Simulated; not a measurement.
# SrCl2, LDA: a self-consistent calculation at fixed positions

Program: an electronic-structure code (development build), plane waves with its own PAW datasets. The cell matches entry 9009042 of the Crystallography Open Database, at 0.990 times its volume per atom.

## Input

Lengths are in Å, energies in eV and positions fractional. Keys for the starting density, mixing and convergence are left out.

```yaml
crystal:
  lattice:
    - [0.0, 3.47659036, 3.47659036]
    - [3.47659036, 0.0, 3.47659036]
    - [3.47659036, 3.47659036, 0.0]
  atoms:
    - { symbol: Sr, position: [0.0, 0.0, 0.0] }
    - { symbol: Cl, position: [0.25, 0.25, 0.25] }
    - { symbol: Cl, position: [0.75, 0.75, 0.75] }
kpoints:
  mp_grid: { grid: [5, 5, 5], shift: [0.0, 0.0, 0.0] }
magnetization:
  spin_polarized: false
scf:
  occupations: { method: fermi_dirac }
  lower_state_search: "off"
hamiltonian:
  pseudopotentials: { kind: paw }
  xc: lda
basis:
  ecutwfc: 420
```

## Result

- Free energy: -5540.0489 eV per cell, -1846.6830 eV per atom (its zero depends on the PAW datasets)
- Energy extrapolated to zero smearing: -5540.0489 eV per cell
- Valence electrons: 24
- k-points at the start of the run: 10
- Spin: not polarised

Electrons near each atom are the smooth valence density's integral over a sphere (radii in Å: Sr 1.40, Cl 1.28). The spheres may overlap, only waves up to 11 Å⁻¹ are summed, and the values aren't ionic charges.

| Atom | Electrons |
|---|---|
| Sr 1 | 7.98 |
| Cl 2 | 6.22 |
| Cl 3 | 6.22 |

Long-wave Fourier components of the smooth valence density, as its integral over the cell times exp(-iG·r), in electrons:

| h k l | d, Å | Re | Im |
|---|---|---|---|
| 0 0 1 | 4.014 | 6.10 | 0.00 |
| 0 1 0 | 4.014 | 6.10 | 0.00 |
| 1 0 0 | 4.014 | 6.10 | 0.00 |
| 1 1 1 | 4.014 | 6.10 | 0.00 |
| 0 1 1 | 3.477 | -3.12 | 0.00 |
| 1 0 1 | 3.477 | -3.12 | 0.00 |
| 1 1 0 | 3.477 | -3.12 | 0.00 |
| 1 2 1 | 2.458 | 8.47 | 0.00 |
| 2 1 1 | 2.458 | 8.47 | 0.00 |
| 0 1 -1 | 2.458 | 8.47 | 0.00 |
| 1 0 -1 | 2.458 | 8.47 | 0.00 |
| 1 1 2 | 2.458 | 8.47 | 0.00 |
| 1 -1 0 | 2.458 | 8.47 | 0.00 |
| 1 2 2 | 2.096 | 2.58 | 0.00 |

This state isn't known to be the ground state.
